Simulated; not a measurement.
# NiBr2O2H4, a composed functional: a self-consistent calculation at fixed positions

Program: an electronic-structure code (development build), plane waves with its own PAW datasets. The cell is a known structure type with other elements put in, at an estimated volume. It was generated, and needn't be a real material.

## Input

Lengths are in Å, energies in eV and positions fractional. Keys for the starting density, mixing and convergence are left out.

```yaml
crystal:
  lattice:
    - [3.755281, 4.460315, 0.0]
    - [3.755281, -4.460315, 0.0]
    - [0.564017, 0.0, -3.698838]
  atoms:
    - { symbol: Ni, position: [0.0, 0.0, 0.0] }
    - { symbol: Br, position: [0.24089, 0.24089, 0.4415] }
    - { symbol: Br, position: [0.75911, 0.75911, 0.5585] }
    - { symbol: O, position: [0.24432, 0.75568, 0.0] }
    - { symbol: O, position: [0.75568, 0.24432, 0.0] }
    - { symbol: H, position: [0.408189, 0.786764, 0.889308] }
    - { symbol: H, position: [0.213236, 0.591811, 0.110692] }
    - { symbol: H, position: [0.591811, 0.213236, 0.110692] }
    - { symbol: H, position: [0.786764, 0.408189, 0.889308] }
kpoints:
  mp_grid: { grid: [3, 3, 5], shift: [0.0, 0.0, 0.0] }
magnetization:
  spin_polarized: false
scf:
  occupations: { method: tetrahedron }
  lower_state_search: "off"
hamiltonian:
  pseudopotentials: { kind: paw }
  xc: { exchange: r2scan, correlation: pbesol }
basis:
  ecutwfc: 500
```

## Result

- Free energy: -12653.5723 eV per cell, -1405.9525 eV per atom (its zero depends on the PAW datasets)
- Valence electrons: 48
- k-points at the start of the run: 16
- Spin: not polarised

Electrons near each atom are the smooth valence density's integral over a sphere (radii in Å: Ni 1.38, Br 1.40, O 0.95, H 0.66). The spheres may overlap, only waves up to 11 Å⁻¹ are summed, and the values aren't ionic charges.

| Atom | Electrons |
|---|---|
| Ni 1 | 17.12 |
| Br 2 | 6.13 |
| Br 3 | 6.13 |
| O 4 | 6.01 |
| O 5 | 6.01 |
| H 6 | 1.01 |
| H 7 | 1.01 |
| H 8 | 1.01 |
| H 9 | 1.01 |

Long-wave Fourier components of the smooth valence density, as its integral over the cell times exp(-iG·r), in electrons:

| h k l | d, Å | Re | Im |
|---|---|---|---|
| 1 0 0 | 5.707 | 16.4 | 0.00 |
| 0 1 0 | 5.707 | 16.4 | 0.00 |
| 1 -1 0 | 4.460 | 12.2 | 0.00 |
| 1 1 0 | 3.712 | 17.8 | 0.00 |
| 0 0 1 | 3.699 | 19.0 | 0.00 |
| 1 0 1 | 3.282 | 10.8 | 0.00 |
| 0 1 1 | 3.282 | 10.8 | 0.00 |
| 0 1 -1 | 2.952 | 15.2 | 0.00 |
| 1 0 -1 | 2.952 | 15.2 | 0.00 |
| 2 0 0 | 2.853 | -1.28 | 0.00 |
| 0 2 0 | 2.853 | -1.28 | 0.00 |
| 1 -1 1 | 2.847 | -1.34 | 0.00 |
| 1 -1 -1 | 2.847 | -1.34 | 0.00 |
| 1 1 1 | 2.843 | 27.9 | 0.00 |

This state isn't known to be the ground state.
